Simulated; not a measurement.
# Zr6Bi6, PBE with spin-orbit coupling: a self-consistent calculation at fixed positions

Program: an electronic-structure code (development build), plane waves with its own PAW datasets. The cell is strained, with displaced atoms. It was generated, and needn't be a real material.

## Input

Lengths are in Å, energies in eV and positions fractional. Keys for the starting density, mixing and convergence are left out.

```yaml
crystal:
  lattice:
    - [3.800302, -0.004589, -0.004426]
    - [1.906556, -5.298025, -0.002066]
    - [0.016434, 0.000391, -14.089702]
  atoms:
    - { symbol: Zr, position: [0.087227, 0.85995, 0.919308] }
    - { symbol: Zr, position: [0.896582, 0.147168, 0.375477] }
    - { symbol: Zr, position: [0.840208, 0.187705, 0.097359] }
    - { symbol: Zr, position: [0.039622, 0.830553, 0.612418] }
    - { symbol: Zr, position: [0.311013, 0.202879, 0.730531] }
    - { symbol: Zr, position: [0.480483, 0.804235, 0.248883] }
    - { symbol: Bi, position: [0.694784, 0.620964, 0.7253] }
    - { symbol: Bi, position: [0.230387, 0.380262, 0.24259] }
    - { symbol: Bi, position: [0.570939, 0.734262, 0.454067] }
    - { symbol: Bi, position: [0.38815, 0.262102, 0.9616] }
    - { symbol: Bi, position: [0.280667, 0.335712, 0.546657] }
    - { symbol: Bi, position: [0.605916, 0.722936, 0.033292] }
kpoints:
  mp_grid: { grid: [5, 4, 2], shift: [0.5, 0.0, 0.5] }
magnetization:
  noncollinear: true
  spin_orbit: true
scf:
  occupations: { method: fermi_dirac, width: 0.0137 }
hamiltonian:
  pseudopotentials: { kind: paw_fr }
  xc: pbe
basis:
  ecutwfc: 420
```

## Result

- Free energy: -99736.1716 eV per cell, -8311.3476 eV per atom (its zero depends on the PAW datasets)
- Energy extrapolated to zero smearing: -99736.1687 eV per cell
- Valence electrons: 162
- k-points at the start of the run: 20
- Spin: spinor wavefunctions, with every site's spin moment under 0.01 μB

Electrons near each atom are the smooth valence density's integral over a sphere (radii in Å: Zr 1.40, Bi 1.40). The spheres may overlap, only waves up to 11 Å⁻¹ are summed, and the values aren't ionic charges.

| Atom | Electrons |
|---|---|
| Zr 1 | 10.34 |
| Zr 2 | 10.04 |
| Zr 3 | 10.29 |
| Zr 4 | 10.30 |
| Zr 5 | 10.10 |
| Zr 6 | 10.05 |
| Bi 7 | 13.26 |
| Bi 8 | 13.22 |
| Bi 9 | 13.12 |
| Bi 10 | 13.31 |
| Bi 11 | 13.15 |
| Bi 12 | 13.36 |

Long-wave Fourier components of the smooth valence density, as its integral over the cell times exp(-iG·r), in electrons:

| h k l | d, Å | Re | Im |
|---|---|---|---|
| 0 0 1 | 14.090 | 0.17 | -1.40 |
| 0 0 2 | 7.045 | 10.3 | -8.07 |
| 0 1 0 | 5.296 | -2.06 | 0.72 |
| 0 1 -1 | 4.957 | 11.1 | -2.14 |
| 0 1 1 | 4.957 | -0.48 | -5.38 |
| 0 0 3 | 4.697 | 18.5 | 4.16 |
| 0 1 -2 | 4.233 | 7.47 | -4.28 |
| 0 1 2 | 4.233 | 5.98 | 11.1 |
| 1 1 0 | 3.580 | -14.1 | -7.70 |
| 1 0 0 | 3.574 | -13.8 | -8.51 |
| 0 0 4 | 3.522 | 26.6 | 11.0 |
| 0 1 -3 | 3.514 | 1.92 | 3.00 |
| 0 1 3 | 3.514 | 7.74 | 1.16 |
| 1 1 1 | 3.471 | -3.00 | -4.10 |

This state isn't known to be the ground state.
